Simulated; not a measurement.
# W3Te8, a composed functional: a self-consistent calculation at fixed positions

Program: an electronic-structure code (development build), plane waves with its own PAW datasets. The cell is a crystal's, with a point defect. It was generated, and needn't be a real material.

## Input

Lengths are in Å, energies in eV and positions fractional. Keys for the starting density, mixing and convergence are left out.

```yaml
crystal:
  lattice:
    - [6.284491, -0.041501, 0.065117]
    - [-0.023096, 3.481298, -0.014604]
    - [0.145845, -0.058776, 14.32987]
  atoms:
    - { symbol: W, position: [0.519896, 0.0201, 0.999133] }
    - { symbol: W, position: [0.928806, 0.50545, 0.000425] }
    - { symbol: W, position: [0.091025, 0.98952, 0.500294] }
    - { symbol: Te, position: [0.318231, 0.531177, 0.096403] }
    - { symbol: Te, position: [0.692257, 0.005725, 0.582217] }
    - { symbol: Te, position: [0.351817, 0.999977, 0.340038] }
    - { symbol: Te, position: [0.672084, 0.484308, 0.829258] }
    - { symbol: Te, position: [0.846238, 0.493718, 0.388717] }
    - { symbol: Te, position: [0.134458, 0.968887, 0.885276] }
    - { symbol: Te, position: [0.816915, 0.997787, 0.146208] }
    - { symbol: Te, position: [0.189352, 0.502542, 0.636338] }
kpoints:
  mp_grid: { grid: [3, 5, 2], shift: [0.5, 0.5, 0.0] }
magnetization:
  spin_polarized: false
scf:
  occupations: { method: fermi_dirac, width: 0.038 }
  lower_state_search: "off"
hamiltonian:
  pseudopotentials: { kind: paw }
  xc:
    exchange: { pbe: { weight: 1.0, kappa: 0.732, mu: 0.1029 } }
    correlation: { pbe: { weight: 1.0, beta: 0.0477 } }
basis:
  ecutwfc: 420
```

## Result

- Free energy: -85708.8043 eV per cell, -7791.7095 eV per atom (its zero depends on the PAW datasets)
- Energy extrapolated to zero smearing: -85708.7822 eV per cell
- Valence electrons: 170
- k-points at the start of the run: 16
- Spin: not polarised

Electrons near each atom are the smooth valence density's integral over a sphere (radii in Å: W 1.40, Te 1.40). The spheres may overlap, only waves up to 11 Å⁻¹ are summed, and the values aren't ionic charges.

| Atom | Electrons |
|---|---|
| W 1 | 12.36 |
| W 2 | 12.33 |
| W 3 | 12.30 |
| Te 4 | 14.34 |
| Te 5 | 13.97 |
| Te 6 | 13.94 |
| Te 7 | 13.96 |
| Te 8 | 14.00 |
| Te 9 | 14.19 |
| Te 10 | 14.11 |
| Te 11 | 14.10 |

Long-wave Fourier components of the smooth valence density, as its integral over the cell times exp(-iG·r), in electrons:

| h k l | d, Å | Re | Im |
|---|---|---|---|
| 0 0 1 | 14.327 | 10.9 | -0.93 |
| 0 0 2 | 7.164 | 34.0 | -0.39 |
| 1 0 0 | 6.283 | 11.3 | 2.46 |
| 1 0 1 | 5.798 | -8.77 | 5.09 |
| 1 0 -1 | 5.711 | -9.12 | 0.24 |
| 0 0 3 | 4.776 | 5.44 | -0.37 |
| 1 0 2 | 4.772 | 8.34 | 2.22 |
| 1 0 -2 | 4.676 | 12.4 | -2.80 |
| 1 0 3 | 3.840 | -6.61 | -12.4 |
| 1 0 -3 | 3.765 | -13.9 | -18.1 |
| 0 0 4 | 3.582 | -38.3 | -19.8 |
| 0 1 0 | 3.481 | 8.45 | 2.37 |
| 0 1 -1 | 3.389 | -8.13 | 11.5 |
| 0 1 1 | 3.376 | -6.86 | -7.47 |

This state isn't known to be the ground state.
